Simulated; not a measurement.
# CdTiO3, PBE +U: a self-consistent calculation at fixed positions

Program: an electronic-structure code (development build), plane waves with its own PAW datasets. The cell is strained, with displaced atoms. It was generated, and needn't be a real material.

## Input

Lengths are in Å, energies in eV and positions fractional. Keys for the starting density, mixing and convergence are left out.

```yaml
crystal:
  lattice:
    - [3.642607, -0.075607, 0.100373]
    - [-0.075607, 3.769377, -0.00528]
    - [0.100373, -0.00528, 3.699926]
  atoms:
    - { symbol: Cd, position: [0.981886, 0.01981, 0.0375] }
    - { symbol: Ti, position: [0.509685, 0.514067, 0.478139] }
    - { symbol: O, position: [0.008233, 0.937904, 0.503323] }
    - { symbol: O, position: [0.435326, 0.032783, 0.963586] }
    - { symbol: O, position: [0.990403, 0.491169, 0.0512] }
kpoints:
  mp_grid: { grid: [5, 5, 5], shift: [0.0, 0.0, 0.0] }
magnetization:
  spin_polarized: true
scf:
  occupations: { method: fermi_dirac }
hamiltonian:
  pseudopotentials: { kind: paw }
  xc: pbe
  hubbard:
    projectors: all-electron-ortho-atomic
    sites: [{ species: Ti, l: d, u_eff: 6.7 }]
basis:
  ecutwfc: 420
```

## Result

- Free energy: -12443.4636 eV per cell, -2488.6927 eV per atom (its zero depends on the PAW datasets)
- Energy extrapolated to zero smearing: -12443.4386 eV per cell
- Valence electrons: 50
- k-points at the start of the run: 63
- Spin: collinear
- Total spin moment of the cell: about 1.9 μB

Electrons near each atom are the smooth valence density's integral over a sphere (radii in Å: Cd 1.40, Ti 1.40, O 0.95). The spheres may overlap, only waves up to 11 Å⁻¹ are summed, and the values aren't ionic charges. The spin moments are the program's own, from other spheres that don't overlap.

| Atom | Electrons | Spin moment, μB |
|---|---|---|
| Cd 1 | 21.36 | 0.00 |
| Ti 2 | 10.51 | 1.53 |
| O 3 | 5.87 | -0.01 |
| O 4 | 5.96 | 0.00 |
| O 5 | 5.88 | 0.00 |

Eigenvalues of the Hubbard occupation matrices (spin up; spin down):

- Ti 2 3d: 0.05 0.06 0.07 0.99 0.99; 0.03 0.04 0.04 0.05 0.06

Long-wave Fourier components of the smooth valence density, as the integral over the cell of the density times exp(-iG·r), in electrons:

| h k l | d, Å | Re | Im |
|---|---|---|---|
| 0 1 0 | 3.767 | 11.1 | -0.49 |
| 0 0 1 | 3.696 | 10.9 | -4.99 |
| 1 0 0 | 3.636 | 11.9 | 0.30 |
| 1 -1 0 | 2.671 | 14.7 | -1.11 |
| 1 0 1 | 2.666 | 15.3 | -4.20 |
| 0 1 -1 | 2.640 | 14.6 | -5.09 |
| 0 1 1 | 2.637 | 14.1 | -4.25 |
| 1 1 0 | 2.565 | 14.0 | -0.99 |
| 1 0 -1 | 2.524 | 13.0 | 3.68 |
| 1 -1 1 | 2.208 | -3.79 | -0.81 |
| 1 1 1 | 2.145 | -5.10 | -4.11 |
| 1 -1 -1 | 2.124 | -5.65 | 4.15 |
| 1 1 -1 | 2.071 | -4.63 | 1.25 |
| 0 2 0 | 1.883 | 20.3 | -1.78 |

This state isn't known to be the ground state.
